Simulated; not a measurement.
# NaO3Fe2, revPBE0: a self-consistent calculation at fixed positions

Program: an electronic-structure code (development build), plane waves with its own PAW datasets. The cell matches entry 1529899 of the Crystallography Open Database, at 1.004 times its volume per atom.

## Input

Lengths are in Å, energies in eV and positions fractional. Keys for the starting density, mixing and convergence are left out.

```yaml
crystal:
  lattice:
    - [3.05095931, 0.0, 0.0]
    - [-1.52547966, 2.64220887, 0.0]
    - [0.0, 0.0, 7.78810684]
  atoms:
    - { symbol: Na, position: [0.0, 0.0, 0.5] }
    - { symbol: O, position: [0.33333, 0.66667, 0.665] }
    - { symbol: O, position: [0.66667, 0.33333, 0.335] }
    - { symbol: O, position: [0.0, 0.0, 0.0] }
    - { symbol: Fe, position: [0.33333, 0.66667, 0.1647], spin: 4.0 }
    - { symbol: Fe, position: [0.66667, 0.33333, 0.8353], spin: 4.0 }
kpoints:
  mp_grid: { grid: [4, 4, 1], shift: [0, 0, 0] }
magnetization:
  spin_polarized: true
scf:
  occupations: { method: methfessel_paxton, width: 0.0278 }
  lower_state_search: full
hamiltonian:
  pseudopotentials: { kind: paw }
  xc: revpbe0
basis:
  ecutwfc: 420
```

## Result

The hybrid ran on the mesh above. Its free energy and density were then corrected to a 7×7×3 mesh, by adding the change that a revPBE run showed between the two meshes.

- Free energy: -12157.1401 eV per cell, -2026.1900 eV per atom (its zero depends on the PAW datasets)
- Valence electrons: 59
- Spin: collinear
- Total spin moment of the cell: about 9.0 μB

Electrons near each atom are the smooth valence density's integral over a sphere (radii in Å: Na 1.40, O 0.95, Fe 1.40). The spheres may overlap, only waves up to 11 Å⁻¹ are summed, and the values aren't ionic charges. The spin moments are the program's own, from other spheres that don't overlap.

| Atom | Electrons | Spin moment, μB |
|---|---|---|
| Na 1 | 8.93 | 0.01 |
| O 2 | 5.66 | 0.36 |
| O 3 | 5.66 | 0.36 |
| O 4 | 5.74 | 0.28 |
| Fe 5 | 15.17 | 3.85 |
| Fe 6 | 15.17 | 3.85 |

Long-wave Fourier components of the smooth valence density, as its integral over the cell times exp(-iG·r), in electrons:

| h k l | d, Å | Re | Im |
|---|---|---|---|
| 0 0 1 | 7.788 | 6.54 | 0.00 |
| 0 0 2 | 3.894 | -4.64 | 0.00 |
| 0 1 0 | 2.642 | -4.11 | 0.00 |
| 1 0 0 | 2.642 | -4.09 | -0.04 |
| 1 -1 0 | 2.642 | -4.09 | -0.04 |
| 0 0 3 | 2.596 | -14.6 | 0.00 |
| 0 1 1 | 2.502 | 3.69 | 0.00 |
| 0 1 -1 | 2.502 | -14.5 | 0.00 |
| 1 0 1 | 2.502 | -14.5 | 0.00 |
| 1 0 -1 | 2.502 | 3.68 | -0.06 |
| 1 -1 1 | 2.502 | 3.68 | -0.06 |
| 1 -1 -1 | 2.502 | -14.5 | 0.00 |
| 0 1 2 | 2.186 | 34.0 | 0.00 |
| 0 1 -2 | 2.186 | -3.91 | 0.00 |

This state isn't known to be the ground state. A hybrid can settle in a wrong state on a partly filled d or f shell, so these values are doubtful.
